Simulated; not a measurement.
# FeCuN2, r2SCAN: a self-consistent calculation at fixed positions

Program: an electronic-structure code (development build), plane waves with its own PAW datasets. The cell is a known structure type with other elements put in, then strained and with its atoms displaced. It was generated, and needn't be a real material.

## Input

Lengths are in Å, energies in eV and positions fractional. Keys for the starting density, mixing and convergence are left out.

```yaml
crystal:
  lattice:
    - [3.094254, 0.016722, 0.005468]
    - [-1.532645, 2.6932, -0.003387]
    - [0.00048, -1.802435, 5.798359]
  atoms:
    - { symbol: Fe, position: [0.444912, 0.890689, 0.50189] }
    - { symbol: Cu, position: [0.924165, 0.017051, 0.040918] }
    - { symbol: "N", position: [0.022324, 0.263464, 0.39831] }
    - { symbol: "N", position: [0.919139, 0.807949, 0.652073] }
kpoints:
  mp_grid: { grid: [7, 7, 3], shift: [0.5, 0.5, 0.0] }
magnetization:
  spin_polarized: false
scf:
  occupations: { method: fermi_dirac, width: 0.0107 }
  lower_state_search: "off"
hamiltonian:
  pseudopotentials: { kind: paw }
  xc: r2scan
basis:
  ecutwfc: 500
```

## Result

- Free energy: -11882.5083 eV per cell, -2970.6271 eV per atom (its zero depends on the PAW datasets)
- Energy extrapolated to zero smearing: -11882.5075 eV per cell
- Valence electrons: 45
- k-points at the start of the run: 74
- Spin: not polarised

Electrons near each atom are the smooth valence density's integral over a sphere (radii in Å: Fe 1.40, Cu 1.40, N 1.02). The spheres may overlap, only waves up to 11 Å⁻¹ are summed, and the values aren't ionic charges.

| Atom | Electrons |
|---|---|
| Fe 1 | 17.51 |
| Cu 2 | 18.22 |
| N 3 | 5.04 |
| N 4 | 4.79 |

Long-wave Fourier components of the smooth valence density, as its integral over the cell times exp(-iG·r), in electrons:

| h k l | d, Å | Re | Im |
|---|---|---|---|
| 0 0 1 | 5.798 | -3.65 | -3.24 |
| 0 0 2 | 2.899 | 23.3 | -7.24 |
| 0 1 -1 | 2.670 | 9.20 | -5.03 |
| 1 0 0 | 2.667 | 7.85 | 3.71 |
| 1 -1 0 | 2.640 | 3.97 | 12.2 |
| 0 1 0 | 2.579 | 22.2 | 4.95 |
| 1 0 -1 | 2.574 | 17.3 | 11.8 |
| 1 -1 1 | 2.557 | 24.2 | 1.18 |
| 0 1 -2 | 2.295 | 13.7 | 10.8 |
| 1 0 1 | 2.295 | 16.8 | 5.74 |
| 1 -1 -1 | 2.274 | 13.2 | 3.68 |
| 0 1 1 | 2.133 | 0.89 | -8.53 |
| 1 0 -2 | 2.129 | -3.02 | 6.05 |
| 1 -1 2 | 2.123 | -0.36 | 3.64 |

This state isn't known to be the ground state.
